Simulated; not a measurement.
# Cs2YBr6S, BLYP: a self-consistent calculation at fixed positions

Program: an electronic-structure code (development build), plane waves with its own PAW datasets. The cell is a slab in vacuum. It was generated, and needn't be a real material.

## Input

Lengths are in Å, energies in eV and positions fractional. Keys for the starting density, mixing and convergence are left out.

```yaml
crystal:
  lattice:
    - [7.871355, 0.0, 0.0]
    - [3.988514, -6.865413, 0.0]
    - [0.0, 0.0, 18.744809]
  atoms:
    - { symbol: Cs, position: [0.545633, 0.551041, 0.304836] }
    - { symbol: Cs, position: [0.871555, 0.860874, 0.126542] }
    - { symbol: "Y", position: [0.217597, 0.207447, 0.224995] }
    - { symbol: Br, position: [0.509578, 0.069622, 0.29567] }
    - { symbol: Br, position: [0.031108, 0.567968, 0.299669] }
    - { symbol: Br, position: [0.866832, 0.393516, 0.121378] }
    - { symbol: Br, position: [0.368289, 0.89608, 0.135095] }
    - { symbol: Br, position: [0.371237, 0.368997, 0.128269] }
    - { symbol: Br, position: [0.053095, 0.051758, 0.306078] }
    - { symbol: S, position: [0.526498, 0.551907, 0.045758] }
kpoints:
  mp_grid: { grid: [3, 3, 1], shift: [0.5, 0.5, 0.0] }
magnetization:
  spin_polarized: false
scf:
  occupations: { method: fermi_dirac }
  lower_state_search: "off"
hamiltonian:
  pseudopotentials: { kind: paw }
  xc: blyp
basis:
  ecutwfc: 420
```

## Result

- Free energy: -32927.5922 eV per cell, -3292.7592 eV per atom (its zero depends on the PAW datasets)
- Energy extrapolated to zero smearing: -32927.4164 eV per cell
- Valence electrons: 77
- k-points at the start of the run: 5
- Spin: not polarised

Electrons near each atom are the smooth valence density's integral over a sphere (radii in Å: Cs 1.40, Y 1.40, Br 1.40, S 1.32). The spheres may overlap, only waves up to 11 Å⁻¹ are summed, and the values aren't ionic charges.

| Atom | Electrons |
|---|---|
| Cs 1 | 6.66 |
| Cs 2 | 6.66 |
| Y 3 | 9.02 |
| Br 4 | 6.22 |
| Br 5 | 6.07 |
| Br 6 | 5.98 |
| Br 7 | 6.08 |
| Br 8 | 6.03 |
| Br 9 | 6.10 |
| S 10 | 4.83 |

Long-wave Fourier components of the smooth valence density, as its integral over the cell times exp(-iG·r), in electrons:

| h k l | d, Å | Re | Im |
|---|---|---|---|
| 0 0 1 | 18.745 | 18.2 | -61.0 |
| 0 0 2 | 9.372 | -27.4 | -16.6 |
| 0 1 0 | 6.865 | -2.84 | -6.09 |
| 1 1 0 | 6.851 | -5.46 | -6.86 |
| 1 0 0 | 6.806 | -3.50 | -8.24 |
| 0 1 1 | 6.447 | -10.8 | -0.39 |
| 0 1 -1 | 6.447 | 3.22 | 1.21 |
| 1 1 1 | 6.435 | -3.98 | 6.35 |
| 1 1 -1 | 6.435 | 6.12 | -9.62 |
| 1 0 1 | 6.397 | -12.7 | 0.80 |
| 1 0 -1 | 6.397 | 5.20 | 0.09 |
| 0 0 3 | 6.248 | 1.39 | 1.70 |
| 0 1 2 | 5.538 | -7.12 | 8.97 |
| 0 1 -2 | 5.538 | -4.87 | 7.35 |

This state isn't known to be the ground state.
